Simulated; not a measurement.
# P6Sr2, a composed functional: a self-consistent calculation at fixed positions

Program: an electronic-structure code (development build), plane waves with its own PAW datasets. The cell matches entry 1531295 of the Crystallography Open Database, at 1.020 times its volume per atom.

## Input

Lengths are in Å, energies in eV and positions fractional. Keys for the starting density, mixing and convergence are left out.

```yaml
crystal:
  lattice:
    - [4.62979829, 3.66800412, 0.0]
    - [4.62979829, -3.66800412, 0.0]
    - [2.27924582, 0.0, -5.25443604]
  atoms:
    - { symbol: P, position: [0.0105, 0.0105, 0.6906] }
    - { symbol: P, position: [0.9895, 0.9895, 0.3094] }
    - { symbol: Sr, position: [0.3382, 0.3382, 0.8523] }
    - { symbol: Sr, position: [0.6618, 0.6618, 0.1477] }
    - { symbol: P, position: [0.3964, 0.8844, 0.6795] }
    - { symbol: P, position: [0.1156, 0.6036, 0.3205] }
    - { symbol: P, position: [0.6036, 0.1156, 0.3205] }
    - { symbol: P, position: [0.8844, 0.3964, 0.6795] }
kpoints:
  mp_grid: { grid: [3, 3, 4], shift: [0.0, 0.0, 0.0] }
magnetization:
  spin_polarized: false
scf:
  occupations: { method: fermi_dirac }
  lower_state_search: "off"
hamiltonian:
  pseudopotentials: { kind: paw }
  xc: { exchange: rpbe, correlation: pbe }
basis:
  ecutwfc: 420
```

## Result

- Free energy: -11660.7021 eV per cell, -1457.5878 eV per atom (its zero depends on the PAW datasets)
- Energy extrapolated to zero smearing: -11660.6894 eV per cell
- Valence electrons: 50
- k-points at the start of the run: 14
- Spin: not polarised

Electrons near each atom are the smooth valence density's integral over a sphere (radii in Å: P 1.39, Sr 1.40). The spheres may overlap, only waves up to 11 Å⁻¹ are summed, and the values aren't ionic charges.

| Atom | Electrons |
|---|---|
| P 1 | 4.76 |
| P 2 | 4.76 |
| Sr 3 | 8.05 |
| Sr 4 | 8.05 |
| P 5 | 4.68 |
| P 6 | 4.68 |
| P 7 | 4.68 |
| P 8 | 4.68 |

Long-wave Fourier components of the smooth valence density, as its integral over the cell times exp(-iG·r), in electrons:

| h k l | d, Å | Re | Im |
|---|---|---|---|
| 0 1 0 | 5.552 | -0.96 | 0.00 |
| 1 0 0 | 5.552 | -0.96 | 0.00 |
| 0 0 1 | 5.254 | 0.09 | 0.00 |
| 0 1 1 | 4.436 | 2.87 | 0.00 |
| 1 0 1 | 4.436 | 2.87 | 0.00 |
| 1 1 0 | 4.247 | -2.08 | 0.00 |
| 1 1 1 | 4.226 | -2.35 | 0.00 |
| 1 -1 0 | 3.668 | 6.15 | 0.00 |
| 0 1 -1 | 3.400 | -12.0 | 0.00 |
| 1 0 -1 | 3.400 | -12.0 | 0.00 |
| 1 -1 1 | 3.008 | 7.39 | 0.00 |
| 1 -1 -1 | 3.008 | 7.39 | 0.00 |
| 1 2 1 | 2.817 | 4.73 | 0.00 |
| 2 1 1 | 2.817 | 4.73 | 0.00 |

This state isn't known to be the ground state.
